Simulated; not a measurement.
# Sr4Sn2, PBE: a self-consistent calculation at fixed positions

Program: an electronic-structure code (development build), plane waves with its own PAW datasets. The cell is a known structure type with other elements put in, then strained and with its atoms displaced. It was generated, and needn't be a real material.

## Input

Lengths are in Å, energies in eV and positions fractional. Keys for the starting density, mixing and convergence are left out.

```yaml
crystal:
  lattice:
    - [0.002395, 5.005193, 0.03228]
    - [4.919174, 0.002395, -0.011407]
    - [2.48063, 2.447633, -8.718044]
  atoms:
    - { symbol: Sr, position: [0.557348, 0.984075, 0.021091] }
    - { symbol: Sr, position: [0.972313, 0.523157, 0.003646] }
    - { symbol: Sr, position: [0.295409, 0.367614, 0.350996] }
    - { symbol: Sr, position: [0.666413, 0.714474, 0.597927] }
    - { symbol: Sn, position: [0.19447, 0.208323, 0.696981] }
    - { symbol: Sn, position: [0.904028, 0.870331, 0.272643] }
kpoints:
  mp_grid: { grid: [4, 4, 2], shift: [0.0, 0.5, 0.5] }
magnetization:
  spin_polarized: false
scf:
  occupations: { method: cold, width: 0.0352 }
  lower_state_search: "off"
hamiltonian:
  pseudopotentials: { kind: paw }
  xc: pbe
basis:
  ecutwfc: 420
```

## Result

- Free energy: -26226.6162 eV per cell, -4371.1027 eV per atom (its zero depends on the PAW datasets)
- Energy extrapolated to zero smearing: -26226.6162 eV per cell
- Valence electrons: 68
- k-points at the start of the run: 16
- Spin: not polarised

Electrons near each atom are the smooth valence density's integral over a sphere (radii in Å: Sr 1.40, Sn 1.40). The spheres may overlap, only waves up to 11 Å⁻¹ are summed, and the values aren't ionic charges.

| Atom | Electrons |
|---|---|
| Sr 1 | 8.11 |
| Sr 2 | 8.09 |
| Sr 3 | 8.07 |
| Sr 4 | 8.07 |
| Sn 5 | 12.27 |
| Sn 6 | 12.43 |

Long-wave Fourier components of the smooth valence density, as the integral over the cell of the density times exp(-iG·r), in electrons:

| h k l | d, Å | Re | Im |
|---|---|---|---|
| 0 0 1 | 8.728 | -0.98 | -4.03 |
| 1 0 0 | 4.827 | 8.02 | -1.20 |
| 1 0 1 | 4.795 | 9.65 | -0.09 |
| 0 1 1 | 4.740 | 12.3 | -1.20 |
| 0 1 0 | 4.729 | 4.41 | 0.69 |
| 0 0 2 | 4.364 | -5.61 | -5.50 |
| 1 0 -1 | 3.819 | -5.61 | 9.16 |
| 1 0 2 | 3.770 | -6.93 | 10.7 |
| 0 1 2 | 3.765 | -5.99 | 1.68 |
| 0 1 -1 | 3.748 | -7.69 | 3.86 |
| 1 1 1 | 3.510 | 16.8 | -5.88 |
| 1 -1 0 | 3.506 | 18.4 | 3.50 |
| 1 -1 -1 | 3.268 | -18.6 | -1.40 |
| 1 1 0 | 3.263 | -22.0 | 5.81 |

This state isn't known to be the ground state.
